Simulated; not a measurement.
# Nb4B4O16, PBE: a self-consistent calculation at fixed positions

Program: an electronic-structure code (development build), plane waves with its own PAW datasets. The cell is disordered. It was generated, and needn't be a real material.

## Input

Lengths are in Å, energies in eV and positions fractional. Keys for the starting density, mixing and convergence are left out.

```yaml
crystal:
  lattice:
    - [6.080589, 0.011976, 0.746846]
    - [0.371926, 6.33395, -0.077228]
    - [-1.525308, -0.356457, 5.697145]
  atoms:
    - { symbol: Nb, position: [0.789372, 0.07959, 0.721983] }
    - { symbol: Nb, position: [0.06641, 0.555746, 0.35026] }
    - { symbol: Nb, position: [0.655811, 0.539399, 0.619792] }
    - { symbol: Nb, position: [0.318421, 0.916118, 0.640009] }
    - { symbol: B, position: [0.007192, 0.729567, 0.767982] }
    - { symbol: B, position: [0.432734, 0.38865, 0.905141] }
    - { symbol: B, position: [0.277745, 0.212749, 0.237988] }
    - { symbol: B, position: [0.57433, 0.128912, 0.064397] }
    - { symbol: O, position: [0.989891, 0.960351, 0.36249] }
    - { symbol: O, position: [0.841494, 0.211351, 0.308394] }
    - { symbol: O, position: [0.987179, 0.481024, 0.909748] }
    - { symbol: O, position: [0.572223, 0.219527, 0.375471] }
    - { symbol: O, position: [0.493828, 0.845728, 0.020405] }
    - { symbol: O, position: [0.100085, 0.202884, 0.473769] }
    - { symbol: O, position: [0.760198, 0.785407, 0.950011] }
    - { symbol: O, position: [0.247489, 0.60815, 0.021266] }
    - { symbol: O, position: [0.290249, 0.915754, 0.197647] }
    - { symbol: O, position: [0.462603, 0.482547, 0.21784] }
    - { symbol: O, position: [0.661521, 0.652361, 0.163399] }
    - { symbol: O, position: [0.13939, 0.052752, 0.96702] }
    - { symbol: O, position: [0.76732, 0.812934, 0.404168] }
    - { symbol: O, position: [0.031364, 0.82455, 0.079538] }
    - { symbol: O, position: [0.163501, 0.387068, 0.70948] }
    - { symbol: O, position: [0.959504, 0.266884, 0.068811] }
kpoints:
  mp_grid: { grid: [3, 3, 3], shift: [0.5, 0.0, 0.5] }
magnetization:
  spin_polarized: false
scf:
  occupations: { method: fermi_dirac }
  lower_state_search: "off"
hamiltonian:
  pseudopotentials: { kind: paw }
  xc: pbe
basis:
  ecutwfc: 420
```

## Result

- Free energy: -27845.1622 eV per cell, -1160.2151 eV per atom (its zero depends on the PAW datasets)
- Energy extrapolated to zero smearing: -27844.9233 eV per cell
- Valence electrons: 160
- k-points at the start of the run: 14
- Spin: not polarised

Electrons near each atom are the smooth valence density's integral over a sphere (radii in Å: Nb 1.40, B 1.15, O 0.95). The spheres may overlap, only waves up to 11 Å⁻¹ are summed, and the values aren't ionic charges.

| Atom | Electrons |
|---|---|
| Nb 1 | 11.05 |
| Nb 2 | 10.97 |
| Nb 3 | 11.05 |
| Nb 4 | 11.03 |
| B 5 | 2.63 |
| B 6 | 2.47 |
| B 7 | 2.54 |
| B 8 | 2.46 |
| O 9 | 5.50 |
| O 10 | 5.49 |
| O 11 | 5.51 |
| O 12 | 5.57 |
| O 13 | 5.49 |
| O 14 | 5.58 |
| O 15 | 5.54 |
| O 16 | 5.50 |
| O 17 | 5.51 |
| O 18 | 5.48 |
| O 19 | 5.44 |
| O 20 | 5.53 |
| O 21 | 5.49 |
| O 22 | 5.53 |
| O 23 | 5.49 |
| O 24 | 5.50 |

Long-wave Fourier components of the smooth valence density, as the integral over the cell of the density times exp(-iG·r), in electrons:

| h k l | d, Å | Re | Im |
|---|---|---|---|
| 0 1 0 | 6.314 | 3.30 | 7.40 |
| 1 0 0 | 6.060 | 16.0 | 2.12 |
| 0 0 1 | 5.833 | 2.81 | -9.77 |
| 1 0 -1 | 4.517 | 3.60 | -3.57 |
| 1 1 0 | 4.479 | 2.40 | -8.63 |
| 0 1 -1 | 4.466 | -2.04 | 6.91 |
| 1 -1 0 | 4.273 | 1.76 | 5.38 |
| 0 1 1 | 4.123 | 1.10 | 13.4 |
| 1 0 1 | 3.946 | -1.64 | -8.35 |
| 1 1 -1 | 3.855 | -6.68 | 4.02 |
| 1 -1 -1 | 3.516 | 2.12 | 8.19 |
| 1 -1 1 | 3.382 | -6.45 | 2.90 |
| 1 1 1 | 3.312 | 2.22 | -6.87 |
| 0 2 0 | 3.157 | 7.44 | 0.14 |

This state isn't known to be the ground state.
